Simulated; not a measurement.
# Nb4O5FK, a composed functional: a self-consistent calculation at fixed positions

Program: an electronic-structure code (development build), plane waves with its own PAW datasets. The cell is strained, with displaced atoms. It was generated, and needn't be a real material.

## Input

Lengths are in Å, energies in eV and positions fractional. Keys for the starting density, mixing and convergence are left out.

```yaml
crystal:
  lattice:
    - [4.102143, -0.001692, -0.011238]
    - [-0.001692, 4.062581, -0.000606]
    - [-0.022657, -0.001221, 8.216567]
  atoms:
    - { symbol: Nb, position: [0.515017, 0.953123, 0.996974] }
    - { symbol: Nb, position: [0.998009, 0.541165, 0.96607] }
    - { symbol: O, position: [0.983484, 0.969165, 0.011681] }
    - { symbol: Nb, position: [0.523235, 0.517128, 0.224188] }
    - { symbol: Nb, position: [0.471978, 0.509527, 0.765556] }
    - { symbol: F, position: [0.487116, 0.485648, 0.489822] }
    - { symbol: O, position: [0.018875, 0.481872, 0.262689] }
    - { symbol: O, position: [0.480631, 0.978292, 0.286603] }
    - { symbol: O, position: [0.976157, 0.537933, 0.719435] }
    - { symbol: O, position: [0.507127, 0.990099, 0.729789] }
    - { symbol: K, position: [0.981242, 0.985057, 0.558918] }
kpoints:
  mp_grid: { grid: [5, 5, 3], shift: [0.5, 0.0, 0.0] }
magnetization:
  spin_polarized: false
scf:
  occupations: { method: fermi_dirac, width: 0.0565 }
  lower_state_search: "off"
hamiltonian:
  pseudopotentials: { kind: paw }
  xc: { exchange: { slater: 0.57, rpbe: 0.43 }, correlation: pbe }
basis:
  ecutwfc: 420
```

## Result

- Free energy: -22957.1004 eV per cell, -2087.0091 eV per atom (its zero depends on the PAW datasets)
- Energy extrapolated to zero smearing: -22957.0850 eV per cell
- Valence electrons: 98
- k-points at the start of the run: 38
- Spin: not polarised

Electrons near each atom are the smooth valence density's integral over a sphere (radii in Å: Nb 1.40, O 0.95, F 0.96, K 1.40). The spheres may overlap, only waves up to 11 Å⁻¹ are summed, and the values aren't ionic charges.

| Atom | Electrons |
|---|---|
| Nb 1 | 12.09 |
| Nb 2 | 12.43 |
| O 3 | 5.93 |
| Nb 4 | 11.71 |
| Nb 5 | 11.94 |
| F 6 | 6.69 |
| O 7 | 5.61 |
| O 8 | 5.62 |
| O 9 | 5.76 |
| O 10 | 5.73 |
| K 11 | 8.02 |

Long-wave Fourier components of the smooth valence density, as the integral over the cell of the density times exp(-iG·r), in electrons:

| h k l | d, Å | Re | Im |
|---|---|---|---|
| 0 0 1 | 8.216 | 14.0 | 4.87 |
| 0 0 2 | 4.108 | -3.27 | -1.33 |
| 1 0 0 | 4.102 | -12.4 | 1.22 |
| 0 1 0 | 4.063 | -12.5 | 9.10 |
| 1 0 -1 | 3.678 | 2.89 | -2.07 |
| 1 0 1 | 3.662 | 3.26 | 4.62 |
| 0 1 -1 | 3.642 | 4.04 | 4.59 |
| 0 1 1 | 3.641 | 0.73 | 6.04 |
| 1 0 -2 | 2.911 | 12.2 | 4.74 |
| 1 0 2 | 2.895 | 15.4 | -1.58 |
| 0 1 -2 | 2.889 | 15.0 | 6.39 |
| 0 1 2 | 2.888 | 15.2 | -2.72 |
| 1 -1 0 | 2.888 | -1.80 | 1.63 |
| 1 1 0 | 2.885 | -2.90 | 1.79 |

This state isn't known to be the ground state.
